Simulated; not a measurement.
# In2Bi2, PBE: a self-consistent calculation at fixed positions

Program: an electronic-structure code (development build), plane waves with its own PAW datasets. The cell is a known structure type with other elements put in, then strained and with its atoms displaced. It was generated, and needn't be a real material.

## Input

Lengths are in Å, energies in eV and positions fractional. Keys for the starting density, mixing and convergence are left out.

```yaml
crystal:
  lattice:
    - [4.505701, -0.044509, 0.028089]
    - [-2.291396, 4.007366, -0.017129]
    - [0.039978, -0.00507, 6.641338]
  atoms:
    - { symbol: In, position: [0.980726, 0.887812, 0.006329] }
    - { symbol: In, position: [0.027751, 0.937428, 0.455321] }
    - { symbol: Bi, position: [0.344744, 0.648301, 0.243908] }
    - { symbol: Bi, position: [0.690711, 0.395542, 0.707007] }
kpoints:
  mp_grid: { grid: [5, 5, 3], shift: [0.0, 0.0, 0.5] }
magnetization:
  spin_polarized: false
scf:
  occupations: { method: fermi_dirac }
  lower_state_search: "off"
hamiltonian:
  pseudopotentials: { kind: paw }
  xc: pbe
basis:
  ecutwfc: 420
```

## Result

- Free energy: -35987.1468 eV per cell, -8996.7867 eV per atom (its zero depends on the PAW datasets)
- Energy extrapolated to zero smearing: -35987.0950 eV per cell
- Valence electrons: 56
- k-points at the start of the run: 38
- Spin: not polarised

Electrons near each atom are the smooth valence density's integral over a sphere (radii in Å: In 1.40, Bi 1.40). The spheres may overlap, only waves up to 11 Å⁻¹ are summed, and the values aren't ionic charges.

| Atom | Electrons |
|---|---|
| In 1 | 11.50 |
| In 2 | 11.57 |
| Bi 3 | 12.95 |
| Bi 4 | 12.89 |

Long-wave Fourier components of the smooth valence density, as its integral over the cell times exp(-iG·r), in electrons:

| h k l | d, Å | Re | Im |
|---|---|---|---|
| 0 0 1 | 6.641 | -2.51 | -4.03 |
| 0 1 0 | 3.985 | 1.51 | 11.5 |
| 1 -1 0 | 3.955 | 9.32 | -10.2 |
| 1 0 0 | 3.889 | 8.84 | 0.54 |
| 0 1 -1 | 3.419 | -12.9 | 7.99 |
| 1 -1 1 | 3.415 | 16.1 | 0.65 |
| 0 1 1 | 3.415 | 14.2 | 0.16 |
| 1 -1 -1 | 3.381 | -14.4 | 4.00 |
| 1 0 1 | 3.371 | -14.6 | -0.83 |
| 1 0 -1 | 3.342 | 16.6 | 0.63 |
| 0 0 2 | 3.321 | -1.08 | -1.44 |
| 1 -1 2 | 2.557 | 12.4 | -3.72 |
| 0 1 -2 | 2.553 | 20.7 | -1.21 |
| 0 1 2 | 2.549 | 15.4 | 10.1 |

This state isn't known to be the ground state.
